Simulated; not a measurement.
# LuSi2Co3, PBE with spin-orbit coupling: a self-consistent calculation at fixed positions

Program: an electronic-structure code (development build), plane waves with its own PAW datasets. The cell is a known structure type with other elements put in, then strained and with its atoms displaced. It was generated, and needn't be a real material.

## Input

Lengths are in Å, energies in eV and positions fractional. Keys for the starting density, mixing and convergence are left out.

```yaml
crystal:
  lattice:
    - [5.575219, 0.009239, -0.006909]
    - [-2.779608, 4.812091, -0.00341]
    - [-0.004228, -0.004851, 3.39459]
  atoms:
    - { symbol: Lu, position: [0.985483, 0.938887, 0.059023] }
    - { symbol: Si, position: [0.361585, 0.68533, 0.989979] }
    - { symbol: Si, position: [0.648376, 0.296048, 0.006666] }
    - { symbol: Co, position: [0.503115, 0.999201, 0.495819] }
    - { symbol: Co, position: [0.508808, 0.517597, 0.570925] }
    - { symbol: Co, position: [0.034476, 0.528738, 0.540268] }
kpoints:
  mp_grid: { grid: [4, 4, 5], shift: [0.5, 0.5, 0.0] }
magnetization:
  noncollinear: true
  spin_orbit: true
scf:
  occupations: { method: gaussian, width: 0.0115 }
hamiltonian:
  pseudopotentials: { kind: paw_fr }
  xc: pbe
basis:
  ecutwfc: 420
```

## Result

- Free energy: -31402.9192 eV per cell, -5233.8199 eV per atom (its zero depends on the PAW datasets)
- Energy extrapolated to zero smearing: -31402.9191 eV per cell
- Valence electrons: 84
- k-points at the start of the run: 40
- Spin: spinor wavefunctions, with every site's spin moment under 0.01 μB

Electrons near each atom are the smooth valence density's integral over a sphere (radii in Å: Lu 1.40, Si 1.40, Co 1.39). The spheres may overlap, only waves up to 11 Å⁻¹ are summed, and the values aren't ionic charges.

| Atom | Electrons |
|---|---|
| Lu 1 | 22.79 |
| Si 2 | 4.12 |
| Si 3 | 3.73 |
| Co 4 | 17.18 |
| Co 5 | 16.99 |
| Co 6 | 16.85 |

Long-wave Fourier components of the smooth valence density, as its integral over the cell times exp(-iG·r), in electrons:

| h k l | d, Å | Re | Im |
|---|---|---|---|
| 1 0 0 | 4.832 | 2.58 | -0.10 |
| 1 -1 0 | 4.818 | 2.57 | -4.12 |
| 0 1 0 | 4.817 | 3.17 | 12.3 |
| 0 0 1 | 3.395 | -18.4 | 2.25 |
| 2 -1 0 | 2.788 | 5.89 | -0.98 |
| 1 1 0 | 2.787 | 4.72 | 10.5 |
| 1 0 -1 | 2.782 | 24.7 | 11.0 |
| 1 -2 0 | 2.779 | 2.16 | -10.4 |
| 0 1 -1 | 2.779 | 22.8 | 16.4 |
| 1 -1 -1 | 2.776 | 28.8 | -2.50 |
| 1 -1 1 | 2.774 | 24.4 | -8.77 |
| 1 0 1 | 2.773 | 26.6 | -4.77 |
| 0 1 1 | 2.771 | 24.7 | -11.8 |
| 2 0 0 | 2.416 | 46.4 | -3.64 |

This state isn't known to be the ground state.
